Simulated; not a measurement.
# O4CaGeLi2, a composed functional: a self-consistent calculation at fixed positions

Program: an electronic-structure code (development build), plane waves with its own PAW datasets. The cell is strained, with displaced atoms. It was generated, and needn't be a real material.

## Input

Lengths are in Å, energies in eV and positions fractional. Keys for the starting density, mixing and convergence are left out.

```yaml
crystal:
  lattice:
    - [-2.604778, 2.538368, 3.332825]
    - [2.57627, -2.613048, 3.368818]
    - [2.597785, 2.606056, -3.391041]
  atoms:
    - { symbol: O, position: [0.347755, 0.32936, 0.399573] }
    - { symbol: O, position: [0.674756, 0.084442, 0.986882] }
    - { symbol: O, position: [0.967246, 0.962815, 0.587951] }
    - { symbol: O, position: [0.043335, 0.633181, 0.990908] }
    - { symbol: Ca, position: [0.461568, 0.486344, 0.986352] }
    - { symbol: Ge, position: [0.951127, 0.961702, 0.980754] }
    - { symbol: Li, position: [0.735459, 0.229717, 0.503905] }
    - { symbol: Li, position: [0.220517, 0.742511, 0.497444] }
kpoints:
  mp_grid: { grid: [5, 5, 5], shift: [0.5, 0.0, 0.5] }
magnetization:
  spin_polarized: false
scf:
  occupations: { method: fermi_dirac }
  lower_state_search: "off"
hamiltonian:
  pseudopotentials: { kind: paw }
  xc: { exchange: pbe, correlation: pbe }
basis:
  ecutwfc: 420
```

## Result

- Free energy: -8797.4158 eV per cell, -1099.6770 eV per atom (its zero depends on the PAW datasets)
- Energy extrapolated to zero smearing: -8797.4158 eV per cell
- Valence electrons: 54
- k-points at the start of the run: 63
- Spin: not polarised

Electrons near each atom are the smooth valence density's integral over a sphere (radii in Å: O 0.95, Ca 1.40, Ge 1.40, Li 1.40). The spheres may overlap, only waves up to 11 Å⁻¹ are summed, and the values aren't ionic charges.

| Atom | Electrons |
|---|---|
| O 1 | 5.69 |
| O 2 | 5.94 |
| O 3 | 5.68 |
| O 4 | 5.76 |
| Ca 5 | 8.55 |
| Ge 6 | 15.11 |
| Li 7 | 3.79 |
| Li 8 | 3.72 |

Long-wave Fourier components of the smooth valence density, as the integral over the cell of the density times exp(-iG·r), in electrons:

| h k l | d, Å | Re | Im |
|---|---|---|---|
| 0 1 -1 | 4.125 | 5.64 | 0.85 |
| 1 0 -1 | 4.112 | 7.91 | 2.14 |
| 0 1 0 | 4.078 | 7.48 | -0.22 |
| 1 0 0 | 4.036 | 8.65 | 1.66 |
| 1 -1 0 | 3.653 | 14.3 | 0.74 |
| 0 0 1 | 3.643 | 14.3 | 2.22 |
| 1 1 -1 | 3.350 | 6.44 | 5.07 |
| 1 -1 -1 | 2.587 | 3.76 | 1.31 |
| 1 -1 1 | 2.572 | 2.93 | 2.72 |
| 1 1 -2 | 2.493 | 18.7 | 18.4 |
| 0 2 -1 | 2.481 | 14.8 | -10.8 |
| 2 0 -1 | 2.457 | 12.4 | -5.35 |
| 1 1 0 | 2.439 | 15.2 | 19.1 |
| 1 0 -2 | 2.195 | 3.54 | 6.58 |

This state isn't known to be the ground state.
